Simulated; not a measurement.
# Na2Ge2Al2, PBE: a self-consistent calculation at fixed positions

Program: an electronic-structure code (development build), plane waves with its own PAW datasets. The cell is a crystal's, with a point defect. It was generated, and needn't be a real material.

## Input

Lengths are in Å, energies in eV and positions fractional. Keys for the starting density, mixing and convergence are left out.

```yaml
crystal:
  lattice:
    - [4.195433, 0.025573, 0.007945]
    - [0.025573, 4.212718, -0.007141]
    - [0.014171, -0.012738, 7.58339]
  atoms:
    - { symbol: Na, position: [0.226282, 0.28171, 0.636421] }
    - { symbol: Ge, position: [0.709899, 0.760969, 0.356012] }
    - { symbol: Na, position: [0.277313, 0.245948, 0.25503] }
    - { symbol: Ge, position: [0.796944, 0.757851, 0.77732] }
    - { symbol: Al, position: [0.767423, 0.156469, 0.001089] }
    - { symbol: Al, position: [0.247612, 0.748279, 0.987871] }
kpoints:
  mp_grid: { grid: [4, 4, 3], shift: [0.5, 0.0, 0.5] }
magnetization:
  spin_polarized: false
scf:
  occupations: { method: fermi_dirac }
  lower_state_search: "off"
hamiltonian:
  pseudopotentials: { kind: paw }
  xc: pbe
basis:
  ecutwfc: 420
```

## Result

- Free energy: -12636.1477 eV per cell, -2106.0246 eV per atom (its zero depends on the PAW datasets)
- Energy extrapolated to zero smearing: -12636.0913 eV per cell
- Valence electrons: 52
- k-points at the start of the run: 24
- Spin: not polarised

Electrons near each atom are the smooth valence density's integral over a sphere (radii in Å: Na 1.40, Ge 1.40, Al 1.40). The spheres may overlap, only waves up to 11 Å⁻¹ are summed, and the values aren't ionic charges.

| Atom | Electrons |
|---|---|
| Na 1 | 8.26 |
| Ge 2 | 12.55 |
| Na 3 | 8.46 |
| Ge 4 | 12.99 |
| Al 5 | 2.03 |
| Al 6 | 2.01 |

Long-wave Fourier components of the smooth valence density, as the integral over the cell of the density times exp(-iG·r), in electrons:

| h k l | d, Å | Re | Im |
|---|---|---|---|
| 0 0 1 | 7.583 | -6.92 | 0.70 |
| 0 1 0 | 4.213 | 0.78 | 8.09 |
| 1 0 0 | 4.195 | 0.49 | 7.08 |
| 0 0 2 | 3.792 | -19.1 | 7.62 |
| 0 1 -1 | 3.688 | 5.28 | 1.52 |
| 0 1 1 | 3.677 | -3.03 | -1.15 |
| 1 0 1 | 3.677 | -1.98 | 7.38 |
| 1 0 -1 | 3.665 | 5.30 | -7.06 |
| 1 1 0 | 2.991 | -30.8 | 3.07 |
| 1 -1 0 | 2.955 | 30.2 | 1.88 |
| 0 1 -2 | 2.823 | 17.8 | -5.57 |
| 1 0 2 | 2.818 | -18.6 | -5.54 |
| 0 1 2 | 2.813 | -18.3 | -1.42 |
| 1 0 -2 | 2.808 | 16.6 | -0.87 |

This state isn't known to be the ground state.
